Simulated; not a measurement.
# Cr2Cl6, a composed functional +U: a self-consistent calculation at fixed positions

Program: an electronic-structure code (development build), plane waves with its own PAW datasets. The cell is a known structure type with other elements put in, at an estimated volume. It was generated, and needn't be a real material.

## Input

Lengths are in Å, energies in eV and positions fractional. Keys for the starting density, mixing and convergence are left out.

```yaml
crystal:
  lattice:
    - [6.000103, 0.0, 0.0]
    - [-3.000051, 5.196243, 0.0]
    - [-3.000051, 1.732077, 5.679891]
  atoms:
    - { symbol: Cr, position: [0.0, 0.0, 0.0] }
    - { symbol: Cr, position: [0.5, 0.5, 0.5] }
    - { symbol: Cl, position: [0.91, 0.75, 0.75] }
    - { symbol: Cl, position: [0.25, 0.41, 0.75] }
    - { symbol: Cl, position: [0.59, 0.09, 0.75] }
    - { symbol: Cl, position: [0.09, 0.25, 0.25] }
    - { symbol: Cl, position: [0.75, 0.59, 0.25] }
    - { symbol: Cl, position: [0.41, 0.91, 0.25] }
kpoints:
  mp_grid: { grid: [4, 4, 3], shift: [0.5, 0.5, 0.5] }
magnetization:
  spin_polarized: false
scf:
  occupations: { method: fermi_dirac }
  lower_state_search: "off"
hamiltonian:
  pseudopotentials: { kind: paw }
  xc: { exchange: slater, correlation: lda }
  hubbard:
    projectors: all-electron-ortho-atomic
    sites: [{ species: Cr, l: d, u_eff: 2.14 }]
basis:
  ecutwfc: 420
```

## Result

- Free energy: -12909.9969 eV per cell, -1613.7496 eV per atom (its zero depends on the PAW datasets)
- Energy extrapolated to zero smearing: -12909.8299 eV per cell
- Valence electrons: 70
- k-points at the start of the run: 16
- Spin: not polarised

Electrons near each atom are the smooth valence density's integral over a sphere (radii in Å: Cr 1.40, Cl 1.28). The spheres may overlap, only waves up to 11 Å⁻¹ are summed, and the values aren't ionic charges.

| Atom | Electrons |
|---|---|
| Cr 1 | 13.09 |
| Cr 2 | 13.09 |
| Cl 3 | 6.13 |
| Cl 4 | 6.13 |
| Cl 5 | 6.13 |
| Cl 6 | 6.13 |
| Cl 7 | 6.13 |
| Cl 8 | 6.13 |

Eigenvalues of the Hubbard occupation matrices (for one spin):

- Cr 1 3d: 0.23 0.31 0.31 0.76 0.77
- Cr 2 3d: 0.23 0.31 0.31 0.76 0.77

Long-wave Fourier components of the smooth valence density, as its integral over the cell times exp(-iG·r), in electrons:

| h k l | d, Å | Re | Im |
|---|---|---|---|
| 0 1 1 | 4.436 | 23.1 | 0.00 |
| 1 0 -1 | 4.436 | 23.1 | 0.00 |
| 1 -1 0 | 4.436 | 23.1 | 0.00 |
| 0 1 -1 | 3.294 | 18.9 | 0.00 |
| 1 -1 -2 | 3.294 | 18.9 | 0.00 |
| 1 0 1 | 3.294 | 18.9 | 0.00 |
| 1 -2 -1 | 3.000 | 8.14 | 0.00 |
| 1 1 0 | 3.000 | 8.14 | 0.00 |
| 2 -1 -1 | 3.000 | 8.14 | 0.00 |
| 0 0 2 | 2.840 | -1.14 | 0.00 |
| 1 -2 -2 | 2.653 | 14.6 | 0.00 |
| 1 1 1 | 2.653 | -14.6 | 0.00 |
| 1 1 -1 | 2.653 | 14.6 | 0.00 |
| 1 -2 0 | 2.653 | -14.6 | 0.00 |

This state isn't known to be the ground state.
